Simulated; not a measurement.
# Li3Bi2, r2SCAN: a self-consistent calculation at fixed positions

Program: an electronic-structure code (development build), plane waves with its own PAW datasets. The cell is a crystal's, with a point defect. It was generated, and needn't be a real material.

## Input

Lengths are in Å, energies in eV and positions fractional. Keys for the starting density, mixing and convergence are left out.

```yaml
crystal:
  lattice:
    - [4.500566, 0.10807, -0.005376]
    - [-2.156692, 4.121159, -0.013563]
    - [-0.00851, -0.029707, 6.882427]
  atoms:
    - { symbol: Li, position: [0.329716, 0.601677, 0.655794] }
    - { symbol: Li, position: [0.693699, 0.351536, 0.34179] }
    - { symbol: Li, position: [0.965481, 0.006396, 0.446864] }
    - { symbol: Bi, position: [0.326257, 0.682849, 0.213284] }
    - { symbol: Bi, position: [0.651319, 0.261146, 0.768492] }
kpoints:
  mp_grid: { grid: [5, 4, 3], shift: [0.5, 0.0, 0.5] }
magnetization:
  spin_polarized: false
scf:
  occupations: { method: fermi_dirac }
  lower_state_search: "off"
hamiltonian:
  pseudopotentials: { kind: paw }
  xc: r2scan
basis:
  ecutwfc: 500
```

## Result

- Free energy: -25438.1691 eV per cell, -5087.6338 eV per atom (its zero depends on the PAW datasets)
- Energy extrapolated to zero smearing: -25438.1132 eV per cell
- Valence electrons: 39
- k-points at the start of the run: 31
- Spin: not polarised

Electrons near each atom are the smooth valence density's integral over a sphere (radii in Å: Li 1.40, Bi 1.40). The spheres may overlap, only waves up to 11 Å⁻¹ are summed, and the values aren't ionic charges.

| Atom | Electrons |
|---|---|
| Li 1 | 2.69 |
| Li 2 | 2.73 |
| Li 3 | 2.54 |
| Bi 4 | 12.82 |
| Bi 5 | 12.80 |

Long-wave Fourier components of the smooth valence density, as its integral over the cell times exp(-iG·r), in electrons:

| h k l | d, Å | Re | Im |
|---|---|---|---|
| 0 0 1 | 6.882 | -0.83 | -0.63 |
| 0 1 0 | 4.172 | -5.88 | -1.42 |
| 1 0 0 | 4.038 | -10.3 | -0.14 |
| 1 -1 0 | 3.884 | -13.3 | 2.34 |
| 0 1 -1 | 3.580 | -16.4 | -0.92 |
| 0 1 1 | 3.555 | 13.9 | 3.26 |
| 1 0 -1 | 3.491 | 9.72 | 0.58 |
| 1 0 1 | 3.474 | -14.5 | -3.45 |
| 0 0 2 | 3.441 | -16.9 | -0.75 |
| 1 -1 1 | 3.385 | 6.58 | -1.08 |
| 1 -1 -1 | 3.380 | -12.6 | 1.60 |
| 0 1 -2 | 2.665 | -1.29 | -1.39 |
| 0 1 2 | 2.644 | 11.8 | 3.66 |
| 1 0 -2 | 2.627 | 15.4 | -1.50 |

This state isn't known to be the ground state.
